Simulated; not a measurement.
# ClLuS4Bi2, B3LYP: a self-consistent calculation at fixed positions

Program: an electronic-structure code (development build), plane waves with its own PAW datasets. The cell is a known structure type with other elements put in, then strained and with its atoms displaced. It was generated, and needn't be a real material.

## Input

Lengths are in Å, energies in eV and positions fractional. Keys for the starting density, mixing and convergence are left out.

```yaml
crystal:
  lattice:
    - [4.361849, 0.022312, -0.089137]
    - [0.022312, 4.273662, 0.020233]
    - [-0.206476, 0.046867, 9.755843]
  atoms:
    - { symbol: Cl, position: [0.944601, 0.015216, 0.492791] }
    - { symbol: Lu, position: [0.976131, 0.022695, 0.033668] }
    - { symbol: S, position: [0.553203, 0.018925, 0.849025] }
    - { symbol: S, position: [0.991111, 0.479343, 0.871385] }
    - { symbol: S, position: [0.481273, 0.962935, 0.147066] }
    - { symbol: S, position: [0.039416, 0.505714, 0.134145] }
    - { symbol: Bi, position: [0.541002, 0.462957, 0.727132] }
    - { symbol: Bi, position: [0.516909, 0.505601, 0.287277] }
kpoints:
  mp_grid: { grid: [3, 3, 1], shift: [0, 0, 0] }
magnetization:
  spin_polarized: false
scf:
  occupations: { method: fermi_dirac }
hamiltonian:
  pseudopotentials: { kind: paw }
  xc: b3lyp
basis:
  ecutwfc: 420
```

## Result

The hybrid ran on the mesh above. Its free energy and density were then corrected to a 4×4×2 mesh, by adding the change that a BLYP run showed between the two meshes.

- Free energy: -44281.4259 eV per cell, -5535.1782 eV per atom (its zero depends on the PAW datasets)
- Valence electrons: 86
- k-points at the start of the run: 5
- Spin: not polarised

Electrons near each atom are the smooth valence density's integral over a sphere (radii in Å: Cl 1.28, Lu 1.40, S 1.32, Bi 1.40). The spheres may overlap, only waves up to 11 Å⁻¹ are summed, and the values aren't ionic charges.

| Atom | Electrons |
|---|---|
| Cl 1 | 6.16 |
| Lu 2 | 23.51 |
| S 3 | 5.76 |
| S 4 | 5.67 |
| S 5 | 5.79 |
| S 6 | 5.83 |
| Bi 7 | 13.01 |
| Bi 8 | 12.79 |

Long-wave Fourier components of the smooth valence density, as its integral over the cell times exp(-iG·r), in electrons:

| h k l | d, Å | Re | Im |
|---|---|---|---|
| 0 0 1 | 9.749 | 25.6 | -5.06 |
| 0 0 2 | 4.875 | 0.59 | -6.33 |
| 1 0 0 | 4.359 | 4.53 | 8.75 |
| 0 1 0 | 4.273 | 4.53 | -5.34 |
| 1 0 -1 | 4.042 | 22.2 | 4.79 |
| 0 1 1 | 3.928 | 20.7 | -6.02 |
| 1 0 1 | 3.919 | 15.9 | -3.49 |
| 0 1 -1 | 3.900 | 13.8 | 1.95 |
| 1 0 -2 | 3.319 | 38.4 | 9.03 |
| 0 0 3 | 3.250 | 8.90 | -12.4 |
| 0 1 2 | 3.229 | 34.2 | -9.52 |
| 0 1 -2 | 3.198 | 34.1 | 7.11 |
| 1 0 2 | 3.184 | 35.0 | -7.22 |
| 1 1 0 | 3.068 | 26.3 | 0.26 |

This state isn't known to be the ground state.
